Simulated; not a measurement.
# K2PtCl6, r2SCAN: a self-consistent calculation at fixed positions

Program: an electronic-structure code (development build), plane waves with its own PAW datasets. The cell is a slab in vacuum. It was generated, and needn't be a real material.

## Input

Lengths are in Å, energies in eV and positions fractional. Keys for the starting density, mixing and convergence are left out.

```yaml
crystal:
  lattice:
    - [6.966328, 0.0, 0.0]
    - [-3.382931, -5.982076, 0.0]
    - [0.0, 0.0, 13.416536]
  atoms:
    - { symbol: K, position: [0.498976, 0.488351, 0.311573] }
    - { symbol: K, position: [0.17332, 0.835484, 0.10325] }
    - { symbol: Pt, position: [0.851609, 0.167347, 0.205264] }
    - { symbol: Cl, position: [0.156094, 0.326092, 0.106228] }
    - { symbol: Cl, position: [0.986534, 0.975561, 0.303791] }
    - { symbol: Cl, position: [0.521603, 0.017449, 0.308371] }
    - { symbol: Cl, position: [0.6603, 0.324666, 0.102778] }
    - { symbol: Cl, position: [0.994789, 0.480651, 0.295449] }
    - { symbol: Cl, position: [0.660736, 0.832045, 0.116721] }
kpoints:
  mp_grid: { grid: [3, 3, 1], shift: [0.5, 0.5, 0.0] }
magnetization:
  spin_polarized: false
scf:
  occupations: { method: fermi_dirac }
  lower_state_search: "off"
hamiltonian:
  pseudopotentials: { kind: paw }
  xc: r2scan
basis:
  ecutwfc: 500
```

## Result

- Free energy: -22135.0172 eV per cell, -2459.4464 eV per atom (its zero depends on the PAW datasets)
- Energy extrapolated to zero smearing: -22135.0171 eV per cell
- Valence electrons: 78
- k-points at the start of the run: 5
- Spin: not polarised

Electrons near each atom are the smooth valence density's integral over a sphere (radii in Å: K 1.40, Pt 1.40, Cl 1.28). The spheres may overlap, only waves up to 11 Å⁻¹ are summed, and the values aren't ionic charges.

| Atom | Electrons |
|---|---|
| K 1 | 7.78 |
| K 2 | 7.79 |
| Pt 3 | 17.09 |
| Cl 4 | 6.27 |
| Cl 5 | 6.21 |
| Cl 6 | 6.19 |
| Cl 7 | 6.16 |
| Cl 8 | 6.31 |
| Cl 9 | 6.25 |

Long-wave Fourier components of the smooth valence density, as its integral over the cell times exp(-iG·r), in electrons:

| h k l | d, Å | Re | Im |
|---|---|---|---|
| 0 0 1 | 13.416 | 17.7 | -62.0 |
| 0 0 2 | 6.708 | -27.7 | -17.3 |
| 1 0 0 | 6.064 | 8.22 | 12.6 |
| 0 1 0 | 5.982 | 7.56 | -13.6 |
| 1 -1 0 | 5.976 | -6.10 | 13.1 |
| 1 0 1 | 5.526 | 16.4 | -6.01 |
| 1 0 -1 | 5.526 | -8.24 | 9.29 |
| 0 1 1 | 5.464 | -9.35 | -9.49 |
| 0 1 -1 | 5.464 | 15.8 | 3.91 |
| 1 -1 1 | 5.459 | 9.19 | 8.01 |
| 1 -1 -1 | 5.459 | -16.5 | -2.31 |
| 1 0 2 | 4.498 | -2.47 | -18.0 |
| 1 0 -2 | 4.498 | -10.2 | -4.42 |
| 0 0 3 | 4.472 | -0.95 | 0.54 |

This state isn't known to be the ground state.
